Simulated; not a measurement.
# O6Se2Ag6N2, a composed functional: a self-consistent calculation at fixed positions

Program: an electronic-structure code (development build), plane waves with its own PAW datasets. The cell is a slab in vacuum. It was generated, and needn't be a real material.

## Input

Lengths are in Å, energies in eV and positions fractional. Keys for the starting density, mixing and convergence are left out.

```yaml
crystal:
  lattice:
    - [6.129035, 0.0, 0.0]
    - [0.322175, -6.103402, 0.0]
    - [0.0, 0.0, 22.28334635]
  atoms:
    - { symbol: O, position: [0.17618, 0.196089, 0.47307101] }
    - { symbol: O, position: [0.226295, 0.896012, 0.55589553] }
    - { symbol: O, position: [0.898725, 0.198874, 0.57801043] }
    - { symbol: O, position: [0.643094, 0.397837, 0.43552824] }
    - { symbol: O, position: [0.738766, 0.7011, 0.61656519] }
    - { symbol: O, position: [0.345749, 0.711432, 0.41541499] }
    - { symbol: Se, position: [0.046783, 0.043361, 0.52270354] }
    - { symbol: Se, position: [0.495685, 0.507915, 0.38145079] }
    - { symbol: Ag, position: [0.851895, 0.983238, 0.38668011] }
    - { symbol: Ag, position: [0.997922, 0.542022, 0.47431941] }
    - { symbol: Ag, position: [0.565885, 0.878658, 0.51885267] }
    - { symbol: Ag, position: [0.321593, 0.031791, 0.38159575] }
    - { symbol: Ag, position: [0.532585, 0.364835, 0.52457512] }
    - { symbol: Ag, position: [0.092605, 0.537816, 0.61577605] }
    - { symbol: "N", position: [0.879806, 0.869003, 0.48128891] }
    - { symbol: "N", position: [0.416862, 0.418255, 0.61854921] }
kpoints:
  mp_grid: { grid: [3, 3, 1], shift: [0.0, 0.5, 0.0] }
magnetization:
  spin_polarized: false
scf:
  occupations: { method: fermi_dirac, width: 0.0355 }
  lower_state_search: "off"
hamiltonian:
  pseudopotentials: { kind: paw }
  xc: { exchange: { rpw86: 0.46, rpbe: 0.54 }, correlation: pbe }
efield:
  axis: 3
  dipole_correction: true
basis:
  ecutwfc: 420
```

## Result

- Free energy: -60849.1141 eV per cell, -3803.0696 eV per atom (its zero depends on the PAW datasets)
- Energy extrapolated to zero smearing: -60849.0809 eV per cell
- Valence electrons: 192
- k-points at the start of the run: 5
- Spin: not polarised

Electrons near each atom are the smooth valence density's integral over a sphere (radii in Å: O 0.95, Se 1.40, Ag 1.40, N 1.02). The spheres may overlap, only waves up to 11 Å⁻¹ are summed, and the values aren't ionic charges.

| Atom | Electrons |
|---|---|
| O 1 | 5.75 |
| O 2 | 5.88 |
| O 3 | 5.55 |
| O 4 | 5.82 |
| O 5 | 5.24 |
| O 6 | 5.74 |
| Se 7 | 17.70 |
| Se 8 | 16.39 |
| Ag 9 | 17.88 |
| Ag 10 | 17.98 |
| Ag 11 | 17.98 |
| Ag 12 | 17.95 |
| Ag 13 | 17.95 |
| Ag 14 | 17.83 |
| N 15 | 4.96 |
| N 16 | 4.30 |

Long-wave Fourier components of the smooth valence density, as its integral over the cell times exp(-iG·r), in electrons:

| h k l | d, Å | Re | Im |
|---|---|---|---|
| 0 0 1 | 22.283 | -166 | -13.6 |
| 0 0 2 | 11.142 | 101 | 18.2 |
| 0 0 3 | 7.428 | -30.1 | -10.6 |
| 1 0 0 | 6.120 | 1.07 | -5.81 |
| 0 1 0 | 6.103 | 0.92 | 4.14 |
| 1 0 1 | 5.902 | -1.41 | 16.9 |
| 1 0 -1 | 5.902 | -2.56 | -10.4 |
| 0 1 1 | 5.887 | -3.18 | -21.4 |
| 0 1 -1 | 5.887 | -0.65 | 16.1 |
| 0 0 4 | 5.571 | -14.9 | -5.26 |
| 1 0 2 | 5.364 | 2.86 | -15.4 |
| 1 0 -2 | 5.364 | 4.97 | 21.1 |
| 0 1 2 | 5.353 | 5.07 | 23.3 |
| 0 1 -2 | 5.353 | 3.48 | -25.3 |

This state isn't known to be the ground state.
